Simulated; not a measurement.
# Ca3B9, a composed functional: a self-consistent calculation at fixed positions

Program: an electronic-structure code (development build), plane waves with its own PAW datasets. The cell is a slab in vacuum. It was generated, and needn't be a real material.

## Input

Lengths are in Å, energies in eV and positions fractional. Keys for the starting density, mixing and convergence are left out.

```yaml
crystal:
  lattice:
    - [3.616979, 0.0, 0.0]
    - [-0.043608, -3.616062, 0.0]
    - [0.0, 0.0, 26.16307593]
  atoms:
    - { symbol: Ca, position: [0.962163, 0.997616, 0.32488535] }
    - { symbol: Ca, position: [0.955108, 0.050612, 0.46504629] }
    - { symbol: Ca, position: [0.992357, 0.060263, 0.60722581] }
    - { symbol: B, position: [0.46803, 0.988652, 0.39704648] }
    - { symbol: B, position: [0.480748, 0.073272, 0.53933079] }
    - { symbol: B, position: [0.464942, 0.067794, 0.67511465] }
    - { symbol: B, position: [0.960839, 0.53995, 0.40132492] }
    - { symbol: B, position: [0.974842, 0.532838, 0.53519414] }
    - { symbol: B, position: [0.986092, 0.583133, 0.67340345] }
    - { symbol: B, position: [0.497621, 0.489209, 0.32876307] }
    - { symbol: B, position: [0.488899, 0.489808, 0.46484461] }
    - { symbol: B, position: [0.435534, 0.548904, 0.60712541] }
kpoints:
  mp_grid: { grid: [5, 5, 1], shift: [0.0, 0.0, 0.0] }
magnetization:
  spin_polarized: false
scf:
  occupations: { method: cold, width: 0.0923 }
  lower_state_search: "off"
hamiltonian:
  pseudopotentials: { kind: paw }
  xc: { exchange: r2scan, correlation: pbesol }
efield:
  axis: 3
  dipole_correction: true
basis:
  ecutwfc: 500
```

## Result

- Free energy: -6868.1436 eV per cell, -572.3453 eV per atom (its zero depends on the PAW datasets)
- Energy extrapolated to zero smearing: -6868.1419 eV per cell
- Valence electrons: 57
- k-points at the start of the run: 13
- Spin: not polarised

Electrons near each atom are the smooth valence density's integral over a sphere (radii in Å: Ca 1.40, B 1.15). The spheres may overlap, only waves up to 11 Å⁻¹ are summed, and the values aren't ionic charges.

| Atom | Electrons |
|---|---|
| Ca 1 | 8.73 |
| Ca 2 | 9.06 |
| Ca 3 | 9.04 |
| B 4 | 2.33 |
| B 5 | 2.30 |
| B 6 | 2.11 |
| B 7 | 2.34 |
| B 8 | 2.29 |
| B 9 | 2.14 |
| B 10 | 2.34 |
| B 11 | 2.33 |
| B 12 | 2.35 |

Long-wave Fourier components of the smooth valence density, as its integral over the cell times exp(-iG·r), in electrons:

| h k l | d, Å | Re | Im |
|---|---|---|---|
| 0 0 1 | 26.163 | -41.8 | -3.07 |
| 0 0 2 | 13.082 | 10.4 | 1.60 |
| 0 0 3 | 8.721 | 10.5 | 2.62 |
| 0 0 4 | 6.541 | -9.44 | -3.25 |
| 0 0 5 | 5.233 | -2.01 | -2.91 |
| 0 0 6 | 4.361 | 6.82 | 11.6 |
| 0 0 7 | 3.738 | -1.41 | -15.3 |
| 1 0 0 | 3.617 | 14.3 | 2.82 |
| 0 1 0 | 3.616 | 13.9 | -3.88 |
| 1 0 1 | 3.583 | -8.48 | -3.95 |
| 1 0 -1 | 3.583 | -12.8 | -0.32 |
| 0 1 1 | 3.582 | -9.06 | 1.21 |
| 0 1 -1 | 3.582 | -11.1 | 5.86 |
| 1 0 2 | 3.486 | 0.31 | 1.53 |

This state isn't known to be the ground state.
